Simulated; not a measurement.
# NaBiCs2Cl6, r2SCAN: a self-consistent calculation at fixed positions

Program: an electronic-structure code (development build), plane waves with its own PAW datasets. The cell is strained, with displaced atoms. It was generated, and needn't be a real material.

## Input

Lengths are in Å, energies in eV and positions fractional. Keys for the starting density, mixing and convergence are left out.

```yaml
crystal:
  lattice:
    - [0.066613, 5.479127, 5.409987]
    - [5.547012, -0.0459, 5.5225]
    - [5.556713, 5.601341, -0.055601]
  atoms:
    - { symbol: Na, position: [0.030671, 0.998155, 0.006415] }
    - { symbol: Bi, position: [0.485575, 0.544612, 0.471642] }
    - { symbol: Cs, position: [0.187899, 0.260847, 0.284543] }
    - { symbol: Cs, position: [0.785924, 0.778649, 0.743007] }
    - { symbol: Cl, position: [0.765463, 0.26772, 0.215952] }
    - { symbol: Cl, position: [0.268125, 0.722909, 0.245018] }
    - { symbol: Cl, position: [0.24648, 0.75633, 0.771375] }
    - { symbol: Cl, position: [0.807122, 0.214779, 0.742515] }
    - { symbol: Cl, position: [0.246889, 0.273402, 0.76073] }
    - { symbol: Cl, position: [0.7549, 0.756557, 0.274798] }
kpoints:
  mp_grid: { grid: [3, 3, 3], shift: [0.0, 0.5, 0.0] }
magnetization:
  spin_polarized: false
scf:
  occupations: { method: gaussian, width: 0.0134 }
  lower_state_search: "off"
hamiltonian:
  pseudopotentials: { kind: paw }
  xc: r2scan
basis:
  ecutwfc: 500
```

## Result

- Free energy: -31790.3710 eV per cell, -3179.0371 eV per atom (its zero depends on the PAW datasets)
- Energy extrapolated to zero smearing: -31790.3710 eV per cell
- Valence electrons: 84
- k-points at the start of the run: 14
- Spin: not polarised

Electrons near each atom are the smooth valence density's integral over a sphere (radii in Å: Na 1.40, Bi 1.40, Cs 1.40, Cl 1.28). The spheres may overlap, only waves up to 11 Å⁻¹ are summed, and the values aren't ionic charges.

| Atom | Electrons |
|---|---|
| Na 1 | 8.32 |
| Bi 2 | 12.49 |
| Cs 3 | 6.67 |
| Cs 4 | 6.67 |
| Cl 5 | 6.19 |
| Cl 6 | 6.25 |
| Cl 7 | 6.20 |
| Cl 8 | 6.20 |
| Cl 9 | 6.20 |
| Cl 10 | 6.21 |

Long-wave Fourier components of the smooth valence density, as the integral over the cell of the density times exp(-iG·r), in electrons:

| h k l | d, Å | Re | Im |
|---|---|---|---|
| 0 0 1 | 6.451 | -4.37 | -1.99 |
| 0 1 0 | 6.437 | -3.85 | 3.29 |
| 1 1 1 | 6.365 | -5.29 | -1.20 |
| 1 0 0 | 6.264 | 2.22 | -2.53 |
| 1 0 1 | 5.561 | 18.6 | 2.32 |
| 0 1 1 | 5.518 | 18.6 | 1.91 |
| 1 1 0 | 5.492 | 19.3 | -3.77 |
| 0 1 -1 | 3.969 | 15.4 | -7.09 |
| 1 1 2 | 3.945 | 15.7 | -5.23 |
| 1 2 1 | 3.913 | 15.7 | -0.38 |
| 1 -1 0 | 3.890 | 16.1 | 8.27 |
| 1 0 -1 | 3.872 | 15.2 | -3.44 |
| 2 1 1 | 3.849 | 15.0 | 0.67 |
| 1 0 2 | 3.385 | -0.99 | -5.17 |

This state isn't known to be the ground state.
